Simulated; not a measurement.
# Ba2Sb2Li2, HSE06: a self-consistent calculation at fixed positions

Program: an electronic-structure code (development build), plane waves with its own PAW datasets. The cell is strained, with displaced atoms. It was generated, and needn't be a real material.

## Input

Lengths are in Å, energies in eV and positions fractional. Keys for the starting density, mixing and convergence are left out.

```yaml
crystal:
  lattice:
    - [4.995895, -0.008737, 0.029003]
    - [-2.505514, 4.316771, -0.020491]
    - [0.053373, -0.012727, 9.174859]
  atoms:
    - { symbol: Ba, position: [0.991037, 0.995469, 0.005409] }
    - { symbol: Ba, position: [0.996107, 0.997623, 0.495516] }
    - { symbol: Sb, position: [0.664193, 0.336455, 0.255434] }
    - { symbol: Sb, position: [0.315806, 0.657086, 0.747] }
    - { symbol: Li, position: [0.33815, 0.649529, 0.252178] }
    - { symbol: Li, position: [0.670418, 0.322155, 0.749519] }
kpoints:
  mp_grid: { grid: [3, 3, 1], shift: [0, 0, 0] }
magnetization:
  spin_polarized: false
scf:
  occupations: { method: fermi_dirac }
hamiltonian:
  pseudopotentials: { kind: paw }
  xc: hse06
basis:
  ecutwfc: 420
```

## Result

The hybrid ran on the mesh above. Its free energy and density were then corrected to a 4×4×2 mesh, by adding the change that a PBE run showed between the two meshes.

- Free energy: -25302.1897 eV per cell, -4217.0316 eV per atom (its zero depends on the PAW datasets)
- Valence electrons: 56
- k-points at the start of the run: 5
- Spin: not polarised

Electrons near each atom are the smooth valence density's integral over a sphere (radii in Å: Ba 1.40, Sb 1.40, Li 1.40). The spheres may overlap, only waves up to 11 Å⁻¹ are summed, and the values aren't ionic charges.

| Atom | Electrons |
|---|---|
| Ba 1 | 7.32 |
| Ba 2 | 7.33 |
| Sb 3 | 13.18 |
| Sb 4 | 13.16 |
| Li 5 | 2.60 |
| Li 6 | 2.59 |

Long-wave Fourier components of the smooth valence density, as the integral over the cell of the density times exp(-iG·r), in electrons:

| h k l | d, Å | Re | Im |
|---|---|---|---|
| 0 0 1 | 9.174 | -0.81 | -0.51 |
| 0 0 2 | 4.587 | -16.4 | 0.34 |
| 1 -1 0 | 4.329 | -2.53 | -0.06 |
| 1 0 0 | 4.316 | -1.54 | -0.15 |
| 0 1 0 | 4.312 | -3.36 | -0.21 |
| 1 -1 1 | 3.933 | -14.8 | -1.32 |
| 1 0 1 | 3.919 | 16.0 | 1.05 |
| 0 1 -1 | 3.907 | 15.1 | 0.56 |
| 0 1 1 | 3.899 | -14.4 | -0.17 |
| 1 -1 -1 | 3.898 | 15.3 | 1.76 |
| 1 0 -1 | 3.893 | -15.3 | -0.95 |
| 1 -1 2 | 3.167 | 19.5 | 0.17 |
| 1 0 2 | 3.157 | 17.0 | 0.54 |
| 0 1 -2 | 3.146 | 18.4 | 0.73 |

This state isn't known to be the ground state.
